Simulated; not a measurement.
# Cu4Pb2O4, PBE: a self-consistent calculation at fixed positions

Program: an electronic-structure code (development build), plane waves with its own PAW datasets. The cell matches entry 1535315 of the Crystallography Open Database, at 0.996 times its volume per atom.

## Input

Lengths are in Å, energies in eV and positions fractional. Keys for the starting density, mixing and convergence are left out.

```yaml
crystal:
  lattice:
    - [4.106351, 4.139761, 0.0]
    - [4.106351, -4.139761, 0.0]
    - [4.068046, 0.0, -4.420705]
  atoms:
    - { symbol: Cu, position: [0.0, 0.0, 0.0] }
    - { symbol: Cu, position: [0.0, 0.0, 0.5] }
    - { symbol: Pb, position: [0.3725, 0.6275, 0.75] }
    - { symbol: Pb, position: [0.6275, 0.3725, 0.25] }
    - { symbol: O, position: [0.3541, 0.9875, 0.7899] }
    - { symbol: O, position: [0.0125, 0.6459, 0.7101] }
    - { symbol: O, position: [0.6459, 0.0125, 0.2101] }
    - { symbol: O, position: [0.9875, 0.3541, 0.2899] }
    - { symbol: Cu, position: [0.5, 0.0, 0.0] }
    - { symbol: Cu, position: [0.0, 0.5, 0.5] }
kpoints:
  mp_grid: { grid: [4, 4, 4], shift: [0.0, 0.0, 0.5] }
magnetization:
  spin_polarized: false
scf:
  occupations: { method: fermi_dirac, width: 0.0192 }
  lower_state_search: "off"
hamiltonian:
  pseudopotentials: { kind: paw }
  xc: pbe
basis:
  ecutwfc: 420
```

## Result

- Free energy: -52580.0630 eV per cell, -5258.0063 eV per atom (its zero depends on the PAW datasets)
- Energy extrapolated to zero smearing: -52580.0630 eV per cell
- Valence electrons: 128
- k-points at the start of the run: 20
- Spin: not polarised

Electrons near each atom are the smooth valence density's integral over a sphere (radii in Å: Cu 1.40, Pb 1.40, O 0.95). The spheres may overlap, only waves up to 11 Å⁻¹ are summed, and the values aren't ionic charges.

| Atom | Electrons |
|---|---|
| Cu 1 | 18.92 |
| Cu 2 | 18.92 |
| Pb 3 | 11.98 |
| Pb 4 | 11.98 |
| O 5 | 5.71 |
| O 6 | 5.71 |
| O 7 | 5.71 |
| O 8 | 5.71 |
| Cu 9 | 18.96 |
| Cu 10 | 18.96 |

Long-wave Fourier components of the smooth valence density, as the integral over the cell of the density times exp(-iG·r), in electrons:

| h k l | d, Å | Re | Im |
|---|---|---|---|
| 0 1 0 | 4.881 | 23.3 | 0.00 |
| 1 0 0 | 4.881 | 23.3 | 0.00 |
| 0 1 1 | 4.854 | 13.9 | 0.00 |
| 1 0 1 | 4.854 | -13.9 | 0.00 |
| 1 -1 0 | 4.140 | -14.3 | 0.00 |
| 1 -1 -1 | 3.022 | 2.17 | 0.00 |
| 1 -1 1 | 3.022 | -2.17 | 0.00 |
| 1 1 0 | 3.022 | 5.34 | 0.00 |
| 1 1 2 | 2.996 | 0.59 | 0.00 |
| 0 2 1 | 2.915 | 24.0 | 0.00 |
| 2 0 1 | 2.915 | -24.0 | 0.00 |
| 0 1 -1 | 2.637 | 46.5 | 0.00 |
| 1 0 -1 | 2.637 | -46.5 | 0.00 |
| 0 1 2 | 2.624 | 36.2 | 0.00 |

This state isn't known to be the ground state.
